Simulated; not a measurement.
# Cd2Ga2Se4, PBE with spin-orbit coupling: a self-consistent calculation at fixed positions

Program: an electronic-structure code (development build), plane waves with its own PAW datasets. The cell is a known structure type with other elements put in, at an estimated volume. It was generated, and needn't be a real material.

## Input

Lengths are in Å, energies in eV and positions fractional. Keys for the starting density, mixing and convergence are left out.

```yaml
crystal:
  lattice:
    - [0.0, 5.939848, 0.0]
    - [5.939848, 0.0, 0.0]
    - [2.969924, 2.969924, -5.827692]
  atoms:
    - { symbol: Cd, position: [0.0, 0.0, 0.0] }
    - { symbol: Cd, position: [0.75, 0.25, 0.5] }
    - { symbol: Ga, position: [0.5, 0.5, 0.0] }
    - { symbol: Ga, position: [0.25, 0.75, 0.5] }
    - { symbol: Se, position: [0.375, 0.37562, 0.75] }
    - { symbol: Se, position: [0.62438, 0.125, 0.25] }
    - { symbol: Se, position: [0.875, 0.87438, 0.75] }
    - { symbol: Se, position: [0.12562, 0.625, 0.25] }
kpoints:
  mp_grid: { grid: [4, 4, 3], shift: [0.5, 0.5, 0.0] }
magnetization:
  noncollinear: true
  spin_orbit: true
scf:
  occupations: { method: fermi_dirac }
hamiltonian:
  pseudopotentials: { kind: paw_fr }
  xc: pbe
basis:
  ecutwfc: 420
```

## Result

- Free energy: -45960.2340 eV per cell, -5745.0293 eV per atom (its zero depends on the PAW datasets)
- Energy extrapolated to zero smearing: -45960.1775 eV per cell
- Valence electrons: 130
- k-points at the start of the run: 16
- Spin: spinor wavefunctions, with every site's spin moment under 0.01 μB

Electrons near each atom are the smooth valence density's integral over a sphere (radii in Å: Cd 1.40, Ga 1.40, Se 1.40). The spheres may overlap, only waves up to 11 Å⁻¹ are summed, and the values aren't ionic charges.

| Atom | Electrons |
|---|---|
| Cd 1 | 18.95 |
| Cd 2 | 18.95 |
| Ga 3 | 12.01 |
| Ga 4 | 12.01 |
| Se 5 | 15.19 |
| Se 6 | 15.19 |
| Se 7 | 15.19 |
| Se 8 | 15.19 |

Long-wave Fourier components of the smooth valence density, as its integral over the cell times exp(-iG·r), in electrons:

| h k l | d, Å | Re | Im |
|---|---|---|---|
| 0 1 0 | 5.292 | 5.94 | -5.94 |
| 0 1 1 | 5.292 | 5.94 | 5.94 |
| 1 0 0 | 5.292 | 5.94 | 5.94 |
| 1 0 1 | 5.292 | 5.94 | -5.94 |
| 1 1 0 | 3.407 | 48.3 | 47.1 |
| 1 1 2 | 3.407 | 48.3 | -47.1 |
| 1 -1 1 | 3.407 | 48.3 | 47.1 |
| 1 -1 -1 | 3.407 | 48.3 | -47.1 |
| 0 1 2 | 3.251 | 4.77 | -4.77 |
| 0 1 -1 | 3.251 | 4.77 | 4.77 |
| 1 0 2 | 3.251 | 4.77 | 4.77 |
| 1 0 -1 | 3.251 | 4.77 | -4.77 |
| 0 2 1 | 2.970 | 1.47 | 0.00 |
| 2 0 1 | 2.970 | 1.47 | 0.00 |

This state isn't known to be the ground state.
